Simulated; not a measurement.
# Bi2O8CaC2, a composed functional: a self-consistent calculation at fixed positions

Program: an electronic-structure code (development build), plane waves with its own PAW datasets. The cell is a crystal's, with a point defect. It was generated, and needn't be a real material.

## Input

Lengths are in Å, energies in eV and positions fractional. Keys for the starting density, mixing and convergence are left out.

```yaml
crystal:
  lattice:
    - [0.007206, 3.896634, 0.018882]
    - [3.883847, 0.007203, -0.002296]
    - [1.952137, 1.897571, -11.118904]
  atoms:
    - { symbol: Bi, position: [0.66705, 0.685007, 0.619942] }
    - { symbol: O, position: [0.308692, 0.315647, 0.388224] }
    - { symbol: Ca, position: [0.532116, 0.498423, 0.004188] }
    - { symbol: C, position: [0.893174, 0.915455, 0.183871] }
    - { symbol: C, position: [0.106318, 0.102615, 0.822057] }
    - { symbol: Bi, position: [0.299425, 0.755567, 0.481709] }
    - { symbol: O, position: [0.732569, 0.221693, 0.516341] }
    - { symbol: O, position: [0.64532, 0.959241, 0.130367] }
    - { symbol: O, position: [0.23154, 0.930928, 0.126081] }
    - { symbol: O, position: [0.340867, 0.049437, 0.872621] }
    - { symbol: O, position: [0.767237, 0.066665, 0.881171] }
    - { symbol: O, position: [0.843742, 0.869908, 0.302486] }
    - { symbol: O, position: [0.121561, 0.124439, 0.70929] }
kpoints:
  mp_grid: { grid: [5, 5, 2], shift: [0.0, 0.0, 0.5] }
magnetization:
  spin_polarized: false
scf:
  occupations: { method: fermi_dirac }
  lower_state_search: "off"
hamiltonian:
  pseudopotentials: { kind: paw }
  xc:
    exchange: { pbe: { weight: 1.0, kappa: 1.284, mu: 0.1268 } }
    correlation: lda
basis:
  ecutwfc: 420
```

## Result

- Free energy: -31513.7077 eV per cell, -2424.1314 eV per atom (its zero depends on the PAW datasets)
- Energy extrapolated to zero smearing: -31513.6332 eV per cell
- Valence electrons: 96
- k-points at the start of the run: 25
- Spin: not polarised

Electrons near each atom are the smooth valence density's integral over a sphere (radii in Å: Bi 1.40, O 0.95, Ca 1.40, C 1.06). The spheres may overlap, only waves up to 11 Å⁻¹ are summed, and the values aren't ionic charges.

| Atom | Electrons |
|---|---|
| Bi 1 | 13.28 |
| O 2 | 5.51 |
| Ca 3 | 8.37 |
| C 4 | 5.82 |
| C 5 | 6.34 |
| Bi 6 | 13.15 |
| O 7 | 5.59 |
| O 8 | 6.11 |
| O 9 | 5.88 |
| O 10 | 6.22 |
| O 11 | 5.90 |
| O 12 | 5.83 |
| O 13 | 5.98 |

Long-wave Fourier components of the smooth valence density, as its integral over the cell times exp(-iG·r), in electrons:

| h k l | d, Å | Re | Im |
|---|---|---|---|
| 0 0 1 | 11.127 | -9.10 | 4.33 |
| 0 0 2 | 5.563 | 13.1 | -4.42 |
| 1 0 0 | 3.844 | -10.9 | 1.44 |
| 1 0 1 | 3.832 | -2.68 | 1.71 |
| 0 1 1 | 3.827 | 16.6 | -9.60 |
| 0 1 0 | 3.825 | 19.0 | 8.52 |
| 0 0 3 | 3.709 | -9.57 | 1.09 |
| 1 0 -1 | 3.463 | -0.57 | 2.64 |
| 0 1 2 | 3.442 | 0.92 | 6.02 |
| 0 1 -1 | 3.439 | 2.80 | -6.35 |
| 1 0 2 | 3.436 | -5.63 | 0.33 |
| 1 0 -2 | 2.946 | -25.0 | -4.45 |
| 0 1 3 | 2.928 | -24.8 | -0.24 |
| 0 1 -2 | 2.925 | -24.9 | 1.24 |

This state isn't known to be the ground state.
